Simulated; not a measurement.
# Ti2S4H2, r2SCAN +U: a self-consistent calculation at fixed positions

Program: an electronic-structure code (development build), plane waves with its own PAW datasets. The cell is a known structure type with other elements put in, at an estimated volume. It was generated, and needn't be a real material.

## Input

Lengths are in Å, energies in eV and positions fractional. Keys for the starting density, mixing and convergence are left out.

```yaml
crystal:
  lattice:
    - [5.88030107, 0.0, 0.0]
    - [0.0, 5.1968881, 0.0]
    - [0.0, 0.0, 3.57573281]
  atoms:
    - { symbol: Ti, position: [0.0, 0.256, 0.0] }
    - { symbol: Ti, position: [0.5, 0.744, 0.5] }
    - { symbol: S, position: [0.364, 0.469, 0.0] }
    - { symbol: S, position: [0.864, 0.531, 0.5] }
    - { symbol: S, position: [0.667, 0.003, 0.0] }
    - { symbol: S, position: [0.167, 0.997, 0.5] }
    - { symbol: H, position: [0.5275, 0.211, 0.0] }
    - { symbol: H, position: [0.0275, 0.789, 0.5] }
kpoints:
  mp_grid: { grid: [3, 4, 5], shift: [0.0, 0.0, 0.0] }
magnetization:
  spin_polarized: true
scf:
  occupations: { method: tetrahedron }
hamiltonian:
  pseudopotentials: { kind: paw }
  xc: r2scan
  hubbard: { projectors: atomic, sites: [{ species: Ti, l: d, u_eff: 2.42 }] }
basis:
  ecutwfc: 500
```

## Result

- Free energy: -8666.1877 eV per cell, -1083.2735 eV per atom (its zero depends on the PAW datasets)
- Valence electrons: 50
- k-points at the start of the run: 31 (the crystal's symmetry wasn't imposed)
- Spin: collinear
- Total spin moment of the cell: about 2.0 μB

Electrons near each atom are the smooth valence density's integral over a sphere (radii in Å: Ti 1.40, S 1.32, H 0.66). The spheres may overlap, only waves up to 11 Å⁻¹ are summed, and the values aren't ionic charges. The spin moments are the program's own, from other spheres that don't overlap.

| Atom | Electrons | Spin moment, μB |
|---|---|---|
| Ti 1 | 11.11 | 0.81 |
| Ti 2 | 11.11 | 0.81 |
| S 3 | 5.63 | -0.02 |
| S 4 | 5.62 | -0.02 |
| S 5 | 5.80 | -0.01 |
| S 6 | 5.80 | -0.01 |
| H 7 | 0.82 | 0.01 |
| H 8 | 0.82 | 0.01 |

Long-wave Fourier components of the smooth valence density, as its integral over the cell times exp(-iG·r), in electrons:

| h k l | d, Å | Re | Im |
|---|---|---|---|
| 0 1 0 | 5.197 | -0.26 | 0.00 |
| 1 1 0 | 3.894 | -0.70 | -14.8 |
| 1 -1 0 | 3.894 | 0.70 | 14.8 |
| 1 0 1 | 3.055 | 7.12 | 0.76 |
| 1 0 -1 | 3.055 | 7.12 | 0.76 |
| 0 1 1 | 2.946 | 0.00 | -16.5 |
| 0 1 -1 | 2.946 | 0.00 | -16.5 |
| 2 0 0 | 2.940 | 12.1 | 0.22 |
| 1 1 1 | 2.634 | -0.16 | 6.84 |
| 1 1 -1 | 2.634 | -0.17 | 6.70 |
| 1 -1 1 | 2.634 | -0.17 | 6.71 |
| 1 -1 -1 | 2.634 | -0.16 | 6.84 |
| 0 2 0 | 2.598 | -5.97 | 0.00 |
| 2 1 0 | 2.559 | -1.66 | -7.12 |

This state isn't known to be the ground state.
